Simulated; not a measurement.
# Lu2B2H8, PBE: a self-consistent calculation at fixed positions

Program: an electronic-structure code (development build), plane waves with its own PAW datasets. The cell is a known structure type with other elements put in, then strained and with its atoms displaced. It was generated, and needn't be a real material.

## Input

Lengths are in Å, energies in eV and positions fractional. Keys for the starting density, mixing and convergence are left out.

```yaml
crystal:
  lattice:
    - [2.29661, 4.052918, 0.054495]
    - [-2.257208, 4.030169, 0.094415]
    - [-0.064984, 0.139951, 7.539481]
  atoms:
    - { symbol: Lu, position: [0.368258, 0.311356, 0.988632] }
    - { symbol: Lu, position: [0.693025, 0.646927, 0.512422] }
    - { symbol: B, position: [0.329964, 0.355358, 0.566172] }
    - { symbol: B, position: [0.642755, 0.677697, 0.088521] }
    - { symbol: H, position: [0.316607, 0.342115, 0.418902] }
    - { symbol: H, position: [0.650581, 0.705267, 0.917561] }
    - { symbol: H, position: [0.187955, 0.186835, 0.627419] }
    - { symbol: H, position: [0.789943, 0.395114, 0.13898] }
    - { symbol: H, position: [0.601075, 0.206194, 0.640356] }
    - { symbol: H, position: [0.805064, 0.797409, 0.128925] }
    - { symbol: H, position: [0.214157, 0.608499, 0.628251] }
    - { symbol: H, position: [0.398763, 0.817972, 0.120994] }
kpoints:
  mp_grid: { grid: [5, 5, 3], shift: [0.5, 0.5, 0.0] }
magnetization:
  spin_polarized: false
scf:
  occupations: { method: fermi_dirac }
  lower_state_search: "off"
hamiltonian:
  pseudopotentials: { kind: paw }
  xc: pbe
basis:
  ecutwfc: 420
```

## Result

- Free energy: -29900.1681 eV per cell, -2491.6807 eV per atom (its zero depends on the PAW datasets)
- Energy extrapolated to zero smearing: -29900.0806 eV per cell
- Valence electrons: 64
- k-points at the start of the run: 38
- Spin: not polarised

Electrons near each atom are the smooth valence density's integral over a sphere (radii in Å: Lu 1.40, B 1.15, H 0.66). The spheres may overlap, only waves up to 11 Å⁻¹ are summed, and the values aren't ionic charges.

| Atom | Electrons |
|---|---|
| Lu 1 | 22.69 |
| Lu 2 | 22.73 |
| B 3 | 3.83 |
| B 4 | 3.94 |
| H 5 | 0.83 |
| H 6 | 0.71 |
| H 7 | 0.70 |
| H 8 | 0.79 |
| H 9 | 0.76 |
| H 10 | 0.78 |
| H 11 | 0.83 |
| H 12 | 0.95 |

Long-wave Fourier components of the smooth valence density, as its integral over the cell times exp(-iG·r), in electrons:

| h k l | d, Å | Re | Im |
|---|---|---|---|
| 0 0 1 | 7.535 | -0.14 | 3.20 |
| 1 1 0 | 4.039 | -21.6 | 1.04 |
| 1 0 0 | 3.984 | -23.4 | 3.73 |
| 0 1 0 | 3.949 | -22.0 | -2.18 |
| 0 0 2 | 3.767 | 40.5 | -6.56 |
| 1 1 1 | 3.616 | -0.43 | 26.4 |
| 0 1 1 | 3.547 | 7.12 | -28.2 |
| 1 0 1 | 3.526 | -4.71 | -27.1 |
| 1 0 -1 | 3.518 | -8.18 | -24.6 |
| 1 1 -1 | 3.506 | 4.04 | 28.2 |
| 0 1 -1 | 3.451 | 2.70 | -25.3 |
| 1 1 2 | 2.808 | -21.4 | 2.12 |
| 0 1 2 | 2.773 | -12.4 | -0.51 |
| 1 0 2 | 2.741 | -13.5 | 2.96 |

This state isn't known to be the ground state.
